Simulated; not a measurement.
# CH4, PBE: a self-consistent calculation at fixed positions

Program: an electronic-structure code (development build), plane waves with its own PAW datasets. The system is an isolated atom, molecule or cluster in a periodic box.

## Input

Lengths are in Å, energies in eV and positions fractional. Keys for the starting density, mixing and convergence are left out.

```yaml
crystal:
  lattice:
    - [12.820582, 0.0, 0.0]
    - [0.0, 13.027859, 0.0]
    - [0.0, 0.0, 12.844512]
  atoms:
    - { symbol: C, position: [0.510522818, 0.490765236, 0.525712532] }
    - { symbol: H, position: [0.560819958, 0.432192565, 0.561638179] }
    - { symbol: H, position: [0.439180042, 0.500183623, 0.555024694] }
    - { symbol: H, position: [0.503322784, 0.47579844, 0.438361821] }
    - { symbol: H, position: [0.55114986, 0.567807435, 0.522523724] }
kpoints:
  mp_grid: { grid: [1, 1, 1], shift: [0.0, 0.0, 0.0] }
magnetization:
  spin_polarized: false
scf:
  occupations: { method: fermi_dirac, width: 0.0558 }
  lower_state_search: "off"
hamiltonian:
  pseudopotentials: { kind: paw }
  xc: pbe
basis:
  ecutwfc: 420
```

## Result

- Free energy: -315.4007 eV per cell, -63.0801 eV per atom (its zero depends on the PAW datasets)
- Energy extrapolated to zero smearing: -315.4007 eV per cell
- Valence electrons: 8
- k-points at the start of the run: 1
- Spin: not polarised

Electrons near each atom are the smooth valence density's integral over a sphere (radii in Å: C 1.06, H 0.66). The spheres may overlap, only waves up to 11 Å⁻¹ are summed, and the values aren't ionic charges.

| Atom | Electrons |
|---|---|
| C 1 | 4.60 |
| H 2 | 0.85 |
| H 3 | 1.00 |
| H 4 | 0.81 |
| H 5 | 0.82 |

Long-wave Fourier components of the smooth valence density, as its integral over the cell times exp(-iG·r), in electrons:

| h k l | d, Å | Re | Im |
|---|---|---|---|
| 0 1 0 | 13.028 | -7.61 | -0.38 |
| 0 0 1 | 12.845 | -7.53 | 1.09 |
| 1 0 0 | 12.821 | -7.59 | 0.59 |
| 0 1 1 | 9.147 | 7.23 | -0.70 |
| 0 1 -1 | 9.147 | 7.10 | 1.36 |
| 1 1 0 | 9.138 | 7.26 | -0.16 |
| 1 -1 0 | 9.138 | 7.20 | -0.88 |
| 1 0 1 | 9.074 | 7.06 | -1.57 |
| 1 0 -1 | 9.074 | 7.24 | 0.46 |
| 1 1 1 | 7.446 | -6.81 | 1.16 |
| 1 1 -1 | 7.446 | -6.85 | -0.81 |
| 1 -1 1 | 7.446 | -6.65 | 1.73 |
| 1 -1 -1 | 7.446 | -6.92 | -0.11 |
| 0 2 0 | 6.514 | 6.55 | 0.69 |

This state isn't known to be the ground state.
